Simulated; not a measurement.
# CHf, a composed functional: a self-consistent calculation at fixed positions

Program: an electronic-structure code (development build), plane waves with its own PAW datasets. The cell is a known structure type with other elements put in, at an estimated volume, with no exact symmetry. It was generated, and needn't be a real material.

## Input

Lengths are in Å, energies in eV and positions fractional. Keys for the starting density, mixing and convergence are left out.

```yaml
crystal:
  lattice:
    - [0.0236452, 2.47057838, 2.41947172]
    - [2.43911575, 0.02960048, 2.41351544]
    - [2.47405879, 2.49956613, -0.00534256]
  atoms:
    - { symbol: C, position: [0.870803, 0.953031, 0.034039] }
    - { symbol: Hf, position: [0.569968, 0.402859, 0.485213] }
kpoints:
  mp_grid: { grid: [6, 6, 6], shift: [0.5, 0.0, 0.5] }
magnetization:
  spin_polarized: false
scf:
  occupations: { method: gaussian, width: 0.0542 }
  lower_state_search: "off"
hamiltonian:
  pseudopotentials: { kind: paw }
  xc: { exchange: rpbe, correlation: pbe }
basis:
  ecutwfc: 420
```

## Result

- Free energy: -15986.9254 eV per cell, -7993.4627 eV per atom (its zero depends on the PAW datasets)
- Energy extrapolated to zero smearing: -15986.9254 eV per cell
- Valence electrons: 30
- k-points at the start of the run: 108
- Spin: not polarised

Electrons near each atom are the smooth valence density's integral over a sphere (radii in Å: C 1.06, Hf 1.40). The spheres may overlap, only waves up to 11 Å⁻¹ are summed, and the values aren't ionic charges.

| Atom | Electrons |
|---|---|
| C 1 | 3.86 |
| Hf 2 | 24.14 |

Long-wave Fourier components of the smooth valence density, as its integral over the cell times exp(-iG·r), in electrons:

| h k l | d, Å | Re | Im |
|---|---|---|---|
| 0 0 1 | 2.849 | -14.4 | -2.06 |
| 1 1 1 | 2.841 | -14.7 | -2.54 |
| 1 0 0 | 2.805 | -13.5 | 8.80 |
| 0 1 0 | 2.796 | -11.4 | -8.83 |
| 1 0 1 | 2.470 | 15.7 | -3.99 |
| 0 1 1 | 2.444 | 13.2 | 9.76 |
| 1 1 0 | 2.419 | 15.3 | 4.16 |
| 1 1 2 | 1.758 | 10.2 | 4.07 |
| 2 1 1 | 1.728 | 9.72 | -0.99 |
| 0 1 -1 | 1.728 | 9.25 | 5.28 |
| 1 0 -1 | 1.723 | 8.96 | -4.40 |
| 1 -1 0 | 1.717 | 5.58 | -8.21 |
| 1 2 1 | 1.715 | 6.57 | 8.23 |
| 1 0 2 | 1.495 | -7.26 | 2.08 |

This state isn't known to be the ground state.
